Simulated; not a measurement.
# CoBr, r2SCAN0: a self-consistent calculation at fixed positions

Program: an electronic-structure code (development build), plane waves with its own PAW datasets. The cell is a known structure type with other elements put in, then strained and with its atoms displaced. It was generated, and needn't be a real material.

## Input

Lengths are in Å, energies in eV and positions fractional. Keys for the starting density, mixing and convergence are left out.

```yaml
crystal:
  lattice:
    - [-0.007528, 2.834238, 2.707598]
    - [2.83878, -0.066443, 2.766512]
    - [2.724419, 2.778792, 0.047917]
  atoms:
    - { symbol: Co, position: [0.008759, 0.97468, 0.017122], spin: 3.0 }
    - { symbol: Br, position: [0.487558, 0.542998, 0.482537], spin: 0.0 }
kpoints:
  mp_grid: { grid: [6, 6, 6], shift: [0, 0, 0] }
magnetization:
  spin_polarized: true
scf:
  occupations: { method: methfessel_paxton, width: 0.1014 }
hamiltonian:
  pseudopotentials: { kind: paw }
  xc: r2scan0
basis:
  ecutwfc: 500
```

## Result

- Free energy: -7922.2436 eV per cell, -3961.1218 eV per atom (its zero depends on the PAW datasets)
- Energy extrapolated to zero smearing: -7922.2436 eV per cell
- Valence electrons: 24
- k-points at the start of the run: 112
- Spin: collinear
- Total spin moment of the cell: about 2.0 μB

Electrons near each atom are the smooth valence density's integral over a sphere (radii in Å: Co 1.39, Br 1.40). The spheres may overlap, only waves up to 11 Å⁻¹ are summed, and the values aren't ionic charges. The spin moments are the program's own, from other spheres that don't overlap.

| Atom | Electrons | Spin moment, μB |
|---|---|---|
| Co 1 | 16.01 | 1.91 |
| Br 2 | 6.17 | 0.03 |

Long-wave Fourier components of the smooth valence density, as its integral over the cell times exp(-iG·r), in electrons:

| h k l | d, Å | Re | Im |
|---|---|---|---|
| 0 1 0 | 3.299 | 9.79 | 3.04 |
| 1 0 0 | 3.205 | 9.82 | -0.98 |
| 1 1 1 | 3.199 | 9.84 | 0.23 |
| 0 0 1 | 3.124 | 9.77 | -1.74 |
| 1 0 1 | 2.838 | 14.6 | -1.54 |
| 0 1 1 | 2.782 | 14.5 | 0.25 |
| 1 1 0 | 2.712 | 14.2 | 0.83 |
| 1 -1 0 | 2.031 | 10.5 | -1.84 |
| 1 2 1 | 1.980 | 10.3 | 1.27 |
| 0 1 -1 | 1.963 | 9.92 | 2.31 |
| 2 1 1 | 1.958 | 10.3 | -0.56 |
| 1 1 2 | 1.945 | 10.2 | -1.05 |
| 1 0 -1 | 1.905 | 9.93 | 0.48 |
| 1 -1 1 | 1.729 | 7.95 | -2.79 |

This state isn't known to be the ground state.
